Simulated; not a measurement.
# Br4Be2, a composed functional: a self-consistent calculation at fixed positions

Program: an electronic-structure code (development build), plane waves with its own PAW datasets. The cell is disordered. It was generated, and needn't be a real material.

## Input

Lengths are in Å, energies in eV and positions fractional. Keys for the starting density, mixing and convergence are left out.

```yaml
crystal:
  lattice:
    - [4.589283, -0.351356, 0.61399]
    - [0.455098, 5.491371, -0.018673]
    - [0.59071, -0.251219, 6.776944]
  atoms:
    - { symbol: Br, position: [0.711172, 0.934286, 0.232754] }
    - { symbol: Br, position: [0.393516, 0.661812, 0.69674] }
    - { symbol: Br, position: [0.803027, 0.441302, 0.962993] }
    - { symbol: Br, position: [0.196148, 0.540212, 0.285954] }
    - { symbol: Be, position: [0.117378, 0.061235, 0.507185] }
    - { symbol: Be, position: [0.29498, 0.097696, 0.982538] }
kpoints:
  mp_grid: { grid: [4, 3, 3], shift: [0.5, 0.5, 0.0] }
magnetization:
  spin_polarized: false
scf:
  occupations: { method: cold, width: 0.017 }
  lower_state_search: "off"
hamiltonian:
  pseudopotentials: { kind: paw }
  xc:
    exchange: { pbe: { weight: 1.0, kappa: 1.275, mu: 0.1163 } }
    correlation: pbe
basis:
  ecutwfc: 420
```

## Result

- Free energy: -11084.3303 eV per cell, -1847.3884 eV per atom (its zero depends on the PAW datasets)
- Energy extrapolated to zero smearing: -11084.3303 eV per cell
- Valence electrons: 32
- k-points at the start of the run: 18
- Spin: not polarised

Electrons near each atom are the smooth valence density's integral over a sphere (radii in Å: Br 1.40, Be 1.31). The spheres may overlap, only waves up to 11 Å⁻¹ are summed, and the values aren't ionic charges.

| Atom | Electrons |
|---|---|
| Br 1 | 5.91 |
| Br 2 | 5.87 |
| Br 3 | 5.88 |
| Br 4 | 5.92 |
| Be 5 | 0.79 |
| Be 6 | 0.82 |

Long-wave Fourier components of the smooth valence density, as its integral over the cell times exp(-iG·r), in electrons:

| h k l | d, Å | Re | Im |
|---|---|---|---|
| 0 0 1 | 6.636 | 3.10 | -4.47 |
| 0 1 0 | 5.507 | -6.37 | 5.13 |
| 1 0 0 | 4.529 | -1.34 | 0.38 |
| 0 1 -1 | 4.313 | -1.52 | -0.24 |
| 1 0 1 | 4.197 | 3.33 | 2.88 |
| 0 1 1 | 4.166 | -2.30 | -5.94 |
| 1 1 0 | 3.521 | 0.81 | 0.92 |
| 1 -1 0 | 3.475 | -3.68 | 6.75 |
| 1 0 -1 | 3.407 | -0.25 | 7.43 |
| 1 -1 1 | 3.354 | 1.82 | -3.70 |
| 1 1 1 | 3.322 | 6.39 | 2.09 |
| 0 0 2 | 3.318 | -5.17 | 0.36 |
| 1 0 2 | 3.012 | 1.97 | 5.39 |
| 1 1 -1 | 2.935 | -7.33 | -6.75 |

This state isn't known to be the ground state.
